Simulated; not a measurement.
# Ru5Yb, PBE: a self-consistent calculation at fixed positions

Program: an electronic-structure code (development build), plane waves with its own PAW datasets. The cell is a known structure type with other elements put in, then strained and with its atoms displaced. It was generated, and needn't be a real material.

## Input

Lengths are in Å, energies in eV and positions fractional. Keys for the starting density, mixing and convergence are left out.

```yaml
crystal:
  lattice:
    - [2.7792, 4.534779, 0.093378]
    - [-2.648575, 4.459363, 0.129268]
    - [-0.027902, 0.099931, 4.094168]
  atoms:
    - { symbol: Ru, position: [0.334399, 0.364648, 0.004999], spin: 2.0 }
    - { symbol: Ru, position: [0.69168, 0.667848, 0.960981], spin: 2.0 }
    - { symbol: Yb, position: [0.00341, 0.004365, 0.018988], spin: 1.0 }
    - { symbol: Ru, position: [0.526805, 0.520723, 0.494952], spin: 2.0 }
    - { symbol: Ru, position: [0.526833, 0.028166, 0.462777], spin: 2.0 }
    - { symbol: Ru, position: [0.934653, 0.531424, 0.501848], spin: 2.0 }
kpoints:
  mp_grid: { grid: [4, 4, 5], shift: [0.5, 0.5, 0.5] }
magnetization:
  spin_polarized: true
scf:
  occupations: { method: methfessel_paxton, width: 0.0449 }
hamiltonian:
  pseudopotentials: { kind: paw }
  xc: pbe
basis:
  ecutwfc: 420
```

## Result

- Free energy: -43185.2170 eV per cell, -7197.5362 eV per atom (its zero depends on the PAW datasets)
- Energy extrapolated to zero smearing: -43185.2170 eV per cell
- Valence electrons: 104
- k-points at the start of the run: 40
- Spin: collinear
- Total spin moment of the cell: about 0.2 μB

Electrons near each atom are the smooth valence density's integral over a sphere (radii in Å: Ru 1.40, Yb 1.40). The spheres may overlap, only waves up to 11 Å⁻¹ are summed, and the values aren't ionic charges. The spin moments are the program's own, from other spheres that don't overlap.

| Atom | Electrons | Spin moment, μB |
|---|---|---|
| Ru 1 | 15.28 | 0.07 |
| Ru 2 | 15.75 | 0.04 |
| Yb 3 | 22.07 | 0.04 |
| Ru 4 | 15.74 | 0.03 |
| Ru 5 | 15.44 | 0.01 |
| Ru 6 | 15.86 | 0.01 |

Long-wave Fourier components of the smooth valence density, as its integral over the cell times exp(-iG·r), in electrons:

| h k l | d, Å | Re | Im |
|---|---|---|---|
| 1 0 0 | 4.705 | -4.60 | 9.93 |
| 0 1 0 | 4.586 | -7.26 | 2.88 |
| 1 1 0 | 4.492 | -4.31 | -0.83 |
| 0 0 1 | 4.090 | 6.96 | -2.78 |
| 0 1 1 | 3.111 | 12.6 | -6.15 |
| 1 0 1 | 3.107 | 16.2 | -7.24 |
| 1 1 1 | 3.101 | 19.4 | 1.27 |
| 1 0 -1 | 3.067 | 20.4 | -7.11 |
| 0 1 -1 | 2.997 | 17.7 | 3.88 |
| 1 1 -1 | 2.952 | 13.5 | 4.46 |
| 1 -1 0 | 2.713 | 25.4 | -5.07 |
| 2 1 0 | 2.654 | 24.3 | -10.9 |
| 1 2 0 | 2.590 | 24.1 | 2.00 |
| 2 0 0 | 2.353 | 23.5 | 1.52 |

This state isn't known to be the ground state.
